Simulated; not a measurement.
# FeF6Rb2Na, PBE +U: a self-consistent calculation at fixed positions

Program: an electronic-structure code (development build), plane waves with its own PAW datasets. The cell is a slab in vacuum. It was generated, and needn't be a real material.

## Input

Lengths are in Å, energies in eV and positions fractional. Keys for the starting density, mixing and convergence are left out.

```yaml
crystal:
  lattice:
    - [5.948277, 0.0, 0.0]
    - [0.011858, 5.923542, 0.0]
    - [0.0, 0.0, 14.993012]
  atoms:
    - { symbol: Fe, position: [0.901993, 0.11168, 0.07055] }
    - { symbol: F, position: [0.672232, 0.339272, 0.060759] }
    - { symbol: F, position: [0.906306, 0.142497, 0.193193] }
    - { symbol: F, position: [0.112835, 0.872084, 0.05391] }
    - { symbol: F, position: [0.394624, 0.649272, 0.215734] }
    - { symbol: F, position: [0.1327, 0.347027, 0.065125] }
    - { symbol: F, position: [0.662074, 0.882866, 0.068914] }
    - { symbol: Rb, position: [0.873019, 0.595829, 0.20613] }
    - { symbol: Rb, position: [0.402039, 0.121061, 0.209527] }
    - { symbol: Na, position: [0.371135, 0.634158, 0.069276] }
kpoints:
  mp_grid: { grid: [3, 3, 1], shift: [0.5, 0.0, 0.0] }
magnetization:
  spin_polarized: true
scf:
  occupations: { method: fermi_dirac }
hamiltonian:
  pseudopotentials: { kind: paw }
  xc: pbe
  hubbard: { projectors: atomic, sites: [{ species: Fe, l: d, u_eff: 5.96 }] }
basis:
  ecutwfc: 420
```

## Result

- Free energy: -17357.0196 eV per cell, -1735.7020 eV per atom (its zero depends on the PAW datasets)
- Energy extrapolated to zero smearing: -17357.0196 eV per cell
- Valence electrons: 85
- k-points at the start of the run: 5
- Spin: collinear
- Total spin moment of the cell: about 5.0 μB

Electrons near each atom are the smooth valence density's integral over a sphere (radii in Å: Fe 1.40, F 0.96, Rb 1.40, Na 1.40). The spheres may overlap, only waves up to 11 Å⁻¹ are summed, and the values aren't ionic charges. The spin moments are the program's own, from other spheres that don't overlap.

| Atom | Electrons | Spin moment, μB |
|---|---|---|
| Fe 1 | 15.84 | 3.90 |
| F 2 | 6.70 | 0.11 |
| F 3 | 6.74 | 0.12 |
| F 4 | 6.72 | 0.10 |
| F 5 | 6.67 | 0.00 |
| F 6 | 6.70 | 0.10 |
| F 7 | 6.70 | 0.10 |
| Rb 8 | 7.46 | 0.00 |
| Rb 9 | 7.45 | 0.00 |
| Na 10 | 8.48 | 0.00 |

Eigenvalues of the Hubbard occupation matrices (spin up; spin down):

- Fe 1 3d: 0.99 0.99 1.00 1.00 1.00; 0.10 0.12 0.12 0.25 0.37

Long-wave Fourier components of the smooth valence density, as its integral over the cell times exp(-iG·r), in electrons:

| h k l | d, Å | Re | Im |
|---|---|---|---|
| 0 0 1 | 14.993 | 56.5 | -51.0 |
| 0 0 2 | 7.497 | 9.38 | -52.2 |
| 1 0 0 | 5.948 | 8.13 | 5.04 |
| 0 1 0 | 5.923 | 6.95 | -5.42 |
| 1 0 1 | 5.529 | 11.1 | 2.26 |
| 1 0 -1 | 5.529 | 6.27 | 7.21 |
| 0 1 1 | 5.509 | 4.63 | -7.51 |
| 0 1 -1 | 5.509 | 9.51 | -2.74 |
| 0 0 3 | 4.998 | -3.71 | -27.0 |
| 1 0 2 | 4.660 | 12.1 | -4.34 |
| 1 0 -2 | 4.660 | 2.23 | 9.76 |
| 0 1 2 | 4.648 | 0.55 | -8.96 |
| 0 1 -2 | 4.648 | 10.6 | 2.72 |
| 1 1 0 | 4.202 | 21.0 | -4.17 |

This state isn't known to be the ground state.
